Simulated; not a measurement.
# Fe2Ni4Se8, PBE: a self-consistent calculation at fixed positions

Program: an electronic-structure code (development build), plane waves with its own PAW datasets. The cell is a known structure type with other elements put in, then strained and with its atoms displaced. It was generated, and needn't be a real material.

## Input

Lengths are in Å, energies in eV and positions fractional. Keys for the starting density, mixing and convergence are left out.

```yaml
crystal:
  lattice:
    - [0.045337, 5.008352, 5.030572]
    - [5.063889, 0.016528, 5.059381]
    - [5.078592, 5.051864, 0.001826]
  atoms:
    - { symbol: Fe, position: [0.120108, 0.117639, 0.153875] }
    - { symbol: Fe, position: [0.860284, 0.875222, 0.863315] }
    - { symbol: Ni, position: [0.487756, 0.504917, 0.514673] }
    - { symbol: Ni, position: [0.00321, 0.509577, 0.494107] }
    - { symbol: Ni, position: [0.511387, 0.478301, 0.015562] }
    - { symbol: Ni, position: [0.492951, 0.005974, 0.518166] }
    - { symbol: Se, position: [0.29612, 0.255981, 0.237001] }
    - { symbol: Se, position: [0.280232, 0.719638, 0.752469] }
    - { symbol: Se, position: [0.258978, 0.290359, 0.719848] }
    - { symbol: Se, position: [0.748935, 0.261328, 0.736561] }
    - { symbol: Se, position: [0.743203, 0.240284, 0.245867] }
    - { symbol: Se, position: [0.718851, 0.739973, 0.754275] }
    - { symbol: Se, position: [0.255976, 0.718696, 0.282289] }
    - { symbol: Se, position: [0.761555, 0.75005, 0.280367] }
kpoints:
  mp_grid: { grid: [3, 3, 3], shift: [0.5, 0.0, 0.0] }
magnetization:
  spin_polarized: false
scf:
  occupations: { method: fermi_dirac }
  lower_state_search: "off"
hamiltonian:
  pseudopotentials: { kind: paw }
  xc: pbe
basis:
  ecutwfc: 420
```

## Result

- Free energy: -76074.5905 eV per cell, -5433.8993 eV per atom (its zero depends on the PAW datasets)
- Energy extrapolated to zero smearing: -76074.4181 eV per cell
- Valence electrons: 232
- k-points at the start of the run: 14
- Spin: not polarised

Electrons near each atom are the smooth valence density's integral over a sphere (radii in Å: Fe 1.40, Ni 1.38, Se 1.40). The spheres may overlap, only waves up to 11 Å⁻¹ are summed, and the values aren't ionic charges.

| Atom | Electrons |
|---|---|
| Fe 1 | 15.82 |
| Fe 2 | 15.80 |
| Ni 3 | 17.95 |
| Ni 4 | 17.86 |
| Ni 5 | 18.00 |
| Ni 6 | 17.81 |
| Se 7 | 15.19 |
| Se 8 | 15.08 |
| Se 9 | 15.10 |
| Se 10 | 15.10 |
| Se 11 | 15.19 |
| Se 12 | 15.19 |
| Se 13 | 15.14 |
| Se 14 | 15.05 |

Long-wave Fourier components of the smooth valence density, as its integral over the cell times exp(-iG·r), in electrons:

| h k l | d, Å | Re | Im |
|---|---|---|---|
| 1 1 1 | 5.842 | 19.8 | -3.26 |
| 0 0 1 | 5.839 | -22.6 | 0.51 |
| 0 1 0 | 5.816 | -22.5 | -0.93 |
| 1 0 0 | 5.772 | -23.6 | 0.63 |
| 0 1 1 | 5.048 | -2.82 | -8.48 |
| 1 1 0 | 5.044 | 1.41 | 11.7 |
| 1 0 1 | 5.021 | -4.19 | -0.02 |
| 1 1 2 | 3.582 | -25.0 | -3.83 |
| 1 2 1 | 3.579 | -24.3 | -0.07 |
| 0 1 -1 | 3.568 | 26.9 | -0.61 |
| 1 0 -1 | 3.557 | 23.5 | 10.8 |
| 2 1 1 | 3.549 | -26.6 | 4.85 |
| 1 -1 0 | 3.539 | 24.9 | 4.34 |
| 1 2 2 | 3.056 | -42.6 | 3.63 |

This state isn't known to be the ground state.
